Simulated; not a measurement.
# As4Dy4, r2SCAN: a self-consistent calculation at fixed positions

Program: an electronic-structure code (development build), plane waves with its own PAW datasets. The cell is a known structure type with other elements put in, at an estimated volume. It was generated, and needn't be a real material.

## Input

Lengths are in Å, energies in eV and positions fractional. Keys for the starting density, mixing and convergence are left out.

```yaml
crystal:
  lattice:
    - [6.87699533, -5.58693031, 0.0]
    - [2.29233178, 5.58693031, 0.0]
    - [0.0, 0.0, -4.24661543]
  atoms:
    - { symbol: As, position: [0.289, 0.133, 0.75] }
    - { symbol: As, position: [0.789, 0.633, 0.75] }
    - { symbol: As, position: [0.211, 0.367, 0.25] }
    - { symbol: As, position: [0.711, 0.867, 0.25] }
    - { symbol: Dy, position: [0.434, 0.698, 0.75], spin: 5.0 }
    - { symbol: Dy, position: [0.934, 0.198, 0.75], spin: -5.0 }
    - { symbol: Dy, position: [0.066, 0.802, 0.25], spin: 5.0 }
    - { symbol: Dy, position: [0.566, 0.302, 0.25], spin: -5.0 }
kpoints:
  mp_grid: { grid: [2, 3, 4], shift: [0.5, 0.0, 0.0] }
magnetization:
  spin_polarized: true
scf:
  occupations: { method: fermi_dirac, width: 0.0245 }
hamiltonian:
  pseudopotentials: { kind: paw }
  xc: r2scan
basis:
  ecutwfc: 500
```

## Result

- Free energy: -61939.3002 eV per cell, -7742.4125 eV per atom (its zero depends on the PAW datasets)
- Energy extrapolated to zero smearing: -61939.2784 eV per cell
- Valence electrons: 140
- k-points at the start of the run: 9
- Spin: collinear
- Total spin moment of the cell: about -0.1 μB

Electrons near each atom are the smooth valence density's integral over a sphere (radii in Å: As 1.40, Dy 1.40). The spheres may overlap, only waves up to 11 Å⁻¹ are summed, and the values aren't ionic charges. The spin moments are the program's own, from other spheres that don't overlap.

| Atom | Electrons | Spin moment, μB |
|---|---|---|
| As 1 | 14.06 | 0.00 |
| As 2 | 14.06 | 0.00 |
| As 3 | 14.06 | 0.00 |
| As 4 | 14.06 | 0.00 |
| Dy 5 | 17.74 | 4.54 |
| Dy 6 | 17.74 | -4.54 |
| Dy 7 | 17.74 | 4.54 |
| Dy 8 | 17.74 | -4.54 |

Long-wave Fourier components of the smooth valence density, as its integral over the cell times exp(-iG·r), in electrons:

| h k l | d, Å | Re | Im |
|---|---|---|---|
| 1 -1 0 | 5.587 | 23.3 | 0.00 |
| 1 1 0 | 4.242 | -1.37 | 0.00 |
| 2 0 0 | 4.242 | -1.34 | 0.00 |
| 1 -1 1 | 3.381 | -18.2 | 0.00 |
| 1 -1 -1 | 3.381 | 18.2 | 0.00 |
| 1 -2 0 | 3.015 | 0.00 | 0.02 |
| 1 1 1 | 3.001 | 56.1 | 0.00 |
| 1 1 -1 | 3.001 | -56.1 | 0.00 |
| 2 0 1 | 3.001 | -56.1 | 0.00 |
| 2 0 -1 | 3.001 | 56.1 | 0.00 |
| 0 2 0 | 2.891 | -42.6 | 0.00 |
| 3 -1 0 | 2.891 | -42.6 | 0.00 |
| 2 -2 0 | 2.793 | -62.1 | 0.00 |
| 2 1 1 | 2.466 | 0.00 | -0.02 |

This state isn't known to be the ground state. An open f shell has many self-consistent states, and a run often ends in a higher one.
